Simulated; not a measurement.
# Er2H4, LDA +U: a self-consistent calculation at fixed positions

Program: an electronic-structure code (development build), plane waves with its own PAW datasets. The cell is strained, with displaced atoms. It was generated, and needn't be a real material.

## Input

Lengths are in Å, energies in eV and positions fractional. Keys for the starting density, mixing and convergence are left out.

```yaml
crystal:
  lattice:
    - [-2.560609, 5.209007, 2.618868]
    - [2.562145, 0.019836, 2.580732]
    - [2.565767, 2.598975, 0.016214]
  atoms:
    - { symbol: Er, position: [0.999987, 0.00879, 0.997105] }
    - { symbol: Er, position: [0.505475, 0.509276, 0.000597] }
    - { symbol: H, position: [0.122965, 0.361116, 0.260641] }
    - { symbol: H, position: [0.630873, 0.884975, 0.241618] }
    - { symbol: H, position: [0.374111, 0.121576, 0.755009] }
    - { symbol: H, position: [0.876588, 0.636283, 0.757333] }
kpoints:
  mp_grid: { grid: [3, 6, 6], shift: [0.0, 0.5, 0.5] }
magnetization:
  spin_polarized: false
scf:
  occupations: { method: fermi_dirac }
hamiltonian:
  pseudopotentials: { kind: paw }
  xc: lda
  hubbard:
    projectors: all-electron-ortho-atomic
    sites: [{ species: Er, l: f, u_eff: 6.75 }]
basis:
  ecutwfc: 420
```

## Result

- Free energy: -23786.0392 eV per cell, -3964.3399 eV per atom (its zero depends on the PAW datasets)
- Energy extrapolated to zero smearing: -23786.0277 eV per cell
- Valence electrons: 48
- k-points at the start of the run: 54
- Spin: not polarised

Electrons near each atom are the smooth valence density's integral over a sphere (radii in Å: Er 1.40, H 0.66). The spheres may overlap, only waves up to 11 Å⁻¹ are summed, and the values aren't ionic charges.

| Atom | Electrons |
|---|---|
| Er 1 | 20.18 |
| Er 2 | 20.17 |
| H 3 | 0.68 |
| H 4 | 0.68 |
| H 5 | 0.68 |
| H 6 | 0.68 |

Eigenvalues of the Hubbard occupation matrices (for one spin):

- Er 1 4f: 0.01 0.98 0.98 0.99 1.00 1.00 1.00
- Er 2 4f: 0.01 0.99 0.99 0.99 1.00 1.00 1.00

Long-wave Fourier components of the smooth valence density, as its integral over the cell times exp(-iG·r), in electrons:

| h k l | d, Å | Re | Im |
|---|---|---|---|
| 1 0 0 | 5.986 | 0.06 | 0.69 |
| 1 0 1 | 3.116 | -0.02 | 0.91 |
| 0 1 1 | 3.102 | -0.06 | 0.42 |
| 0 1 0 | 3.101 | 0.14 | 0.01 |
| 1 1 1 | 2.994 | 29.2 | -1.95 |
| 2 0 0 | 2.993 | 29.3 | -1.00 |
| 0 0 1 | 2.969 | 29.3 | 0.21 |
| 1 -1 0 | 2.964 | 29.2 | 1.15 |
| 2 0 1 | 2.597 | 23.7 | -0.61 |
| 1 1 0 | 2.582 | 23.5 | -1.92 |
| 1 -1 -1 | 2.564 | 23.5 | 0.79 |
| 2 1 1 | 2.390 | -0.02 | 1.16 |
| 2 -1 0 | 2.360 | 0.03 | 0.81 |
| 1 0 -1 | 2.359 | -0.07 | 0.23 |

This state isn't known to be the ground state.
